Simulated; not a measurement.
# V2Pt2O2Mg, PBE: a self-consistent calculation at fixed positions

Program: an electronic-structure code (development build), plane waves with its own PAW datasets. The cell is a crystal's, with a point defect. It was generated, and needn't be a real material.

## Input

Lengths are in Å, energies in eV and positions fractional. Keys for the starting density, mixing and convergence are left out.

```yaml
crystal:
  lattice:
    - [3.806225, -0.023297, -0.038904]
    - [-0.020338, 3.272871, -0.000147]
    - [-0.081411, -0.000352, 7.796957]
  atoms:
    - { symbol: V, position: [0.983574, 0.511422, 0.119032] }
    - { symbol: V, position: [0.472903, 0.005665, 0.894625] }
    - { symbol: Pt, position: [0.995849, 0.99643, 0.333639] }
    - { symbol: Pt, position: [0.471417, 0.560515, 0.67871] }
    - { symbol: O, position: [0.981056, 0.951038, 0.944892] }
    - { symbol: O, position: [0.513848, 0.499229, 0.07024] }
    - { symbol: Mg, position: [0.017543, 0.925687, 0.60921] }
kpoints:
  mp_grid: { grid: [5, 6, 3], shift: [0.5, 0.0, 0.5] }
magnetization:
  spin_polarized: false
scf:
  occupations: { method: gaussian, width: 0.0256 }
  lower_state_search: "off"
hamiltonian:
  pseudopotentials: { kind: paw }
  xc: pbe
basis:
  ecutwfc: 420
```

## Result

- Free energy: -33928.4163 eV per cell, -4846.9166 eV per atom (its zero depends on the PAW datasets)
- Energy extrapolated to zero smearing: -33928.4157 eV per cell
- Valence electrons: 84
- k-points at the start of the run: 46
- Spin: not polarised

Electrons near each atom are the smooth valence density's integral over a sphere (radii in Å: V 1.40, Pt 1.40, O 0.95, Mg 1.40). The spheres may overlap, only waves up to 11 Å⁻¹ are summed, and the values aren't ionic charges.

| Atom | Electrons |
|---|---|
| V 1 | 13.11 |
| V 2 | 13.05 |
| Pt 3 | 17.16 |
| Pt 4 | 17.38 |
| O 5 | 5.76 |
| O 6 | 5.75 |
| Mg 7 | 10.19 |

Long-wave Fourier components of the smooth valence density, as its integral over the cell times exp(-iG·r), in electrons:

| h k l | d, Å | Re | Im |
|---|---|---|---|
| 0 0 1 | 7.796 | 5.99 | 5.18 |
| 0 0 2 | 3.898 | -3.44 | -7.41 |
| 1 0 0 | 3.805 | 7.96 | -2.50 |
| 1 0 -1 | 3.448 | -11.4 | 26.4 |
| 1 0 1 | 3.392 | -2.59 | -22.5 |
| 0 1 0 | 3.273 | 7.26 | 9.76 |
| 0 1 -1 | 3.018 | -0.19 | -2.45 |
| 0 1 1 | 3.017 | -11.0 | -3.47 |
| 1 0 -2 | 2.752 | 2.17 | 0.97 |
| 1 0 2 | 2.695 | 1.53 | 1.34 |
| 0 0 3 | 2.599 | 16.9 | 4.25 |
| 0 1 -2 | 2.507 | -1.80 | -28.7 |
| 0 1 2 | 2.506 | 8.84 | 27.1 |
| 1 -1 0 | 2.497 | 15.4 | -2.62 |

This state isn't known to be the ground state.
